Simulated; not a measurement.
# Cr8Ba2Se6, r2SCAN: a self-consistent calculation at fixed positions

Program: an electronic-structure code (development build), plane waves with its own PAW datasets. The cell is a known structure type with other elements put in, at an estimated volume. It was generated, and needn't be a real material.

## Input

Lengths are in Å, energies in eV and positions fractional. Keys for the starting density, mixing and convergence are left out.

```yaml
crystal:
  lattice:
    - [4.13010451, 0.0, 0.0]
    - [2.06505225, -7.05432325, 0.0]
    - [0.0, 0.0, -10.5565772]
  atoms:
    - { symbol: Cr, position: [0.1076, 0.7848, 0.4691] }
    - { symbol: Cr, position: [0.8924, 0.2152, 0.9691] }
    - { symbol: Cr, position: [0.8924, 0.2152, 0.5309] }
    - { symbol: Cr, position: [0.1076, 0.7848, 0.0309] }
    - { symbol: Ba, position: [0.2456, 0.5088, 0.75] }
    - { symbol: Ba, position: [0.7544, 0.4912, 0.25] }
    - { symbol: Se, position: [0.0684, 0.8632, 0.25] }
    - { symbol: Se, position: [0.9316, 0.1368, 0.75] }
    - { symbol: Se, position: [0.6492, 0.7016, 0.5536] }
    - { symbol: Se, position: [0.3508, 0.2984, 0.0536] }
    - { symbol: Se, position: [0.3508, 0.2984, 0.4464] }
    - { symbol: Se, position: [0.6492, 0.7016, 0.9464] }
    - { symbol: Cr, position: [0.4977, 0.0046, 0.6268] }
    - { symbol: Cr, position: [0.5023, 0.9954, 0.1268] }
    - { symbol: Cr, position: [0.5023, 0.9954, 0.3732] }
    - { symbol: Cr, position: [0.4977, 0.0046, 0.8732] }
kpoints:
  mp_grid: { grid: [5, 3, 2], shift: [0.5, 0.0, 0.0] }
magnetization:
  spin_polarized: false
scf:
  occupations: { method: fermi_dirac, width: 0.0667 }
  lower_state_search: "off"
hamiltonian:
  pseudopotentials: { kind: paw }
  xc: r2scan
basis:
  ecutwfc: 500
```

## Result

- Free energy: -71858.1470 eV per cell, -4491.1342 eV per atom (its zero depends on the PAW datasets)
- Energy extrapolated to zero smearing: -71857.9961 eV per cell
- Valence electrons: 228
- k-points at the start of the run: 16
- Spin: not polarised

Electrons near each atom are the smooth valence density's integral over a sphere (radii in Å: Cr 1.40, Ba 1.40, Se 1.40). The spheres may overlap, only waves up to 11 Å⁻¹ are summed, and the values aren't ionic charges.

| Atom | Electrons |
|---|---|
| Cr 1 | 13.58 |
| Cr 2 | 13.58 |
| Cr 3 | 13.58 |
| Cr 4 | 13.58 |
| Ba 5 | 7.45 |
| Ba 6 | 7.45 |
| Se 7 | 15.36 |
| Se 8 | 15.36 |
| Se 9 | 15.47 |
| Se 10 | 15.47 |
| Se 11 | 15.47 |
| Se 12 | 15.47 |
| Cr 13 | 13.48 |
| Cr 14 | 13.48 |
| Cr 15 | 13.48 |
| Cr 16 | 13.48 |

Long-wave Fourier components of the smooth valence density, as its integral over the cell times exp(-iG·r), in electrons:

| h k l | d, Å | Re | Im |
|---|---|---|---|
| 0 1 0 | 7.054 | 48.5 | 0.00 |
| 0 1 1 | 5.865 | 13.1 | 0.00 |
| 0 1 -1 | 5.865 | -13.1 | 0.00 |
| 0 0 2 | 5.278 | 46.1 | 0.00 |
| 0 1 2 | 4.226 | -9.82 | 0.00 |
| 0 1 -2 | 4.226 | -9.82 | 0.00 |
| 1 0 0 | 3.964 | -16.2 | 0.00 |
| 1 1 0 | 3.964 | -16.2 | 0.00 |
| 1 0 1 | 3.711 | -18.6 | 0.00 |
| 1 0 -1 | 3.711 | 18.6 | 0.00 |
| 1 1 1 | 3.711 | 18.6 | 0.00 |
| 1 1 -1 | 3.711 | -18.6 | 0.00 |
| 0 2 0 | 3.527 | -30.1 | 0.00 |
| 0 2 1 | 3.345 | 37.5 | 0.00 |

This state isn't known to be the ground state.
